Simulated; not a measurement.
# Rb2F2, a composed functional: a self-consistent calculation at fixed positions

Program: an electronic-structure code (development build), plane waves with its own PAW datasets. The cell is a known structure type with other elements put in, at an estimated volume. It was generated, and needn't be a real material.

## Input

Lengths are in Å, energies in eV and positions fractional. Keys for the starting density, mixing and convergence are left out.

```yaml
crystal:
  lattice:
    - [2.420937, 4.193183, 0.0]
    - [-2.420937, 4.193183, 0.0]
    - [0.0, 0.0, 7.805617]
  atoms:
    - { symbol: Rb, position: [0.3333, 0.3334, 0.382] }
    - { symbol: Rb, position: [0.6666, 0.6667, 0.882] }
    - { symbol: F, position: [0.3333, 0.3334, 0.0] }
    - { symbol: F, position: [0.6666, 0.6667, 0.5] }
kpoints:
  mp_grid: { grid: [4, 4, 3], shift: [0.0, 0.0, 0.5] }
magnetization:
  spin_polarized: false
scf:
  occupations: { method: fermi_dirac, width: 0.0317 }
  lower_state_search: "off"
hamiltonian:
  pseudopotentials: { kind: paw }
  xc: { exchange: pbe, correlation: lda }
basis:
  ecutwfc: 420
```

## Result

- Free energy: -8259.7143 eV per cell, -2064.9286 eV per atom (its zero depends on the PAW datasets)
- Energy extrapolated to zero smearing: -8259.7143 eV per cell
- Valence electrons: 32
- k-points at the start of the run: 14
- Spin: not polarised

Electrons near each atom are the smooth valence density's integral over a sphere (radii in Å: Rb 1.40, F 0.96). The spheres may overlap, only waves up to 11 Å⁻¹ are summed, and the values aren't ionic charges.

| Atom | Electrons |
|---|---|
| Rb 1 | 7.43 |
| Rb 2 | 7.43 |
| F 3 | 6.65 |
| F 4 | 6.65 |

Long-wave Fourier components of the smooth valence density, as the integral over the cell of the density times exp(-iG·r), in electrons:

| h k l | d, Å | Re | Im |
|---|---|---|---|
| 0 1 0 | 4.193 | -12.3 | 0.00 |
| 1 0 0 | 4.193 | -12.3 | 0.00 |
| 1 1 0 | 4.193 | -12.3 | 0.00 |
| 0 0 2 | 3.903 | 13.7 | 11.0 |
| 0 1 1 | 3.694 | -6.15 | -4.05 |
| 0 1 -1 | 3.694 | 6.15 | -4.05 |
| 1 0 1 | 3.694 | -6.15 | -4.05 |
| 1 0 -1 | 3.694 | 6.15 | -4.05 |
| 1 1 1 | 3.694 | 6.15 | 4.05 |
| 1 1 -1 | 3.694 | -6.15 | 4.05 |
| 0 1 2 | 2.857 | -5.76 | -3.94 |
| 0 1 -2 | 2.857 | -5.75 | 3.94 |
| 1 0 2 | 2.857 | -5.75 | -3.94 |
| 1 0 -2 | 2.857 | -5.76 | 3.94 |

This state isn't known to be the ground state.
